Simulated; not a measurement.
# H4La2, LDA: a self-consistent calculation at fixed positions

Program: an electronic-structure code (development build), plane waves with its own PAW datasets. The cell is strained, with displaced atoms. It was generated, and needn't be a real material.

## Input

Lengths are in Å, energies in eV and positions fractional. Keys for the starting density, mixing and convergence are left out.

```yaml
crystal:
  lattice:
    - [-2.857991, 0.100185, 2.843698]
    - [2.879025, 0.074125, 2.864732]
    - [-0.02606, 5.63063, 0.17431]
  atoms:
    - { symbol: H, position: [0.987663, 0.487379, 0.255897] }
    - { symbol: H, position: [0.495304, 0.996397, 0.74202] }
    - { symbol: H, position: [0.980151, 0.500594, 0.746142] }
    - { symbol: H, position: [0.489533, 0.995419, 0.256129] }
    - { symbol: La, position: [0.992884, 0.013211, 0.003983] }
    - { symbol: La, position: [0.498042, 0.479877, 0.502646] }
kpoints:
  mp_grid: { grid: [5, 5, 3], shift: [0.0, 0.0, 0.0] }
magnetization:
  spin_polarized: false
scf:
  occupations: { method: fermi_dirac }
  lower_state_search: "off"
hamiltonian:
  pseudopotentials: { kind: paw }
  xc: lda
basis:
  ecutwfc: 420
```

## Result

- Free energy: -12218.5288 eV per cell, -2036.4215 eV per atom (its zero depends on the PAW datasets)
- Energy extrapolated to zero smearing: -12218.4851 eV per cell
- Valence electrons: 26
- k-points at the start of the run: 38
- Spin: not polarised

Electrons near each atom are the smooth valence density's integral over a sphere (radii in Å: H 0.66, La 1.40). The spheres may overlap, only waves up to 11 Å⁻¹ are summed, and the values aren't ionic charges.

| Atom | Electrons |
|---|---|
| H 1 | 0.64 |
| H 2 | 0.64 |
| H 3 | 0.64 |
| H 4 | 0.64 |
| La 5 | 8.16 |
| La 6 | 8.18 |

Long-wave Fourier components of the smooth valence density, as its integral over the cell times exp(-iG·r), in electrons:

| h k l | d, Å | Re | Im |
|---|---|---|---|
| 0 0 1 | 5.622 | -0.15 | -0.06 |
| 0 1 0 | 4.059 | 0.02 | -1.30 |
| 1 0 0 | 4.028 | -0.02 | 0.29 |
| 1 0 1 | 3.355 | 9.41 | 0.07 |
| 0 1 1 | 3.351 | 9.30 | 0.01 |
| 0 1 -1 | 3.235 | 8.92 | 0.38 |
| 1 0 -1 | 3.199 | 8.85 | 0.44 |
| 1 -1 0 | 2.868 | 4.51 | -0.08 |
| 1 1 0 | 2.850 | 4.47 | 0.06 |
| 0 0 2 | 2.811 | 4.34 | -0.30 |
| 1 1 1 | 2.608 | 0.06 | -0.56 |
| 1 -1 1 | 2.565 | 0.17 | 0.69 |
| 1 -1 -1 | 2.545 | 0.01 | 0.72 |
| 1 1 -1 | 2.481 | 0.17 | -0.45 |

This state isn't known to be the ground state.
